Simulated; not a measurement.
# Pb2Bi2Cl2O4, r2SCAN: a self-consistent calculation at fixed positions

Program: an electronic-structure code (development build), plane waves with its own PAW datasets. The cell is strained, with displaced atoms. It was generated, and needn't be a real material.

## Input

Lengths are in Å, energies in eV and positions fractional. Keys for the starting density, mixing and convergence are left out.

```yaml
crystal:
  lattice:
    - [-5.590365, 0.047675, 0.013893]
    - [0.047234, -5.519923, 0.017451]
    - [2.779844, -0.043284, 6.181089]
  atoms:
    - { symbol: Pb, position: [0.406191, 0.764788, 0.789147] }
    - { symbol: Pb, position: [0.615437, 0.238422, 0.22411] }
    - { symbol: Bi, position: [0.102226, 0.759534, 0.194183] }
    - { symbol: Bi, position: [0.929049, 0.235908, 0.819654] }
    - { symbol: Cl, position: [0.756941, 0.732245, 0.508613] }
    - { symbol: Cl, position: [0.275301, 0.254328, 0.511765] }
    - { symbol: O, position: [0.753745, 0.981594, 0.996798] }
    - { symbol: O, position: [0.226831, 0.47544, 0.986447] }
    - { symbol: O, position: [0.2768, 0.976645, 0.995151] }
    - { symbol: O, position: [0.757308, 0.543727, 0.00577] }
kpoints:
  mp_grid: { grid: [4, 3, 3], shift: [0.0, 0.5, 0.5] }
magnetization:
  spin_polarized: false
scf:
  occupations: { method: fermi_dirac }
  lower_state_search: "off"
hamiltonian:
  pseudopotentials: { kind: paw }
  xc: r2scan
basis:
  ecutwfc: 500
```

## Result

- Free energy: -53107.9346 eV per cell, -5310.7935 eV per atom (its zero depends on the PAW datasets)
- Energy extrapolated to zero smearing: -53107.9346 eV per cell
- Valence electrons: 96
- k-points at the start of the run: 19
- Spin: not polarised

Electrons near each atom are the smooth valence density's integral over a sphere (radii in Å: Pb 1.40, Bi 1.40, Cl 1.28, O 0.95). The spheres may overlap, only waves up to 11 Å⁻¹ are summed, and the values aren't ionic charges.

| Atom | Electrons |
|---|---|
| Pb 1 | 12.04 |
| Pb 2 | 11.83 |
| Bi 3 | 12.66 |
| Bi 4 | 12.70 |
| Cl 5 | 6.21 |
| Cl 6 | 6.21 |
| O 7 | 5.71 |
| O 8 | 5.70 |
| O 9 | 5.71 |
| O 10 | 5.66 |

Long-wave Fourier components of the smooth valence density, as its integral over the cell times exp(-iG·r), in electrons:

| h k l | d, Å | Re | Im |
|---|---|---|---|
| 0 0 1 | 6.188 | 24.8 | 0.80 |
| 0 1 0 | 5.519 | 2.90 | 2.18 |
| 1 0 0 | 5.104 | 2.00 | -0.56 |
| 1 0 -1 | 5.085 | 2.08 | -0.43 |
| 0 1 1 | 4.132 | 1.76 | 2.32 |
| 0 1 -1 | 4.106 | 1.68 | 1.55 |
| 1 -1 -1 | 3.774 | 14.9 | 0.08 |
| 1 -1 0 | 3.772 | -11.5 | 0.72 |
| 1 1 0 | 3.723 | 8.18 | -1.16 |
| 1 1 -1 | 3.706 | -16.9 | 0.94 |
| 1 0 1 | 3.327 | 6.06 | -0.29 |
| 1 0 -2 | 3.311 | 2.58 | 0.24 |
| 0 0 2 | 3.094 | 0.17 | 2.09 |
| 1 -1 -2 | 2.859 | 34.9 | 0.15 |

This state isn't known to be the ground state.
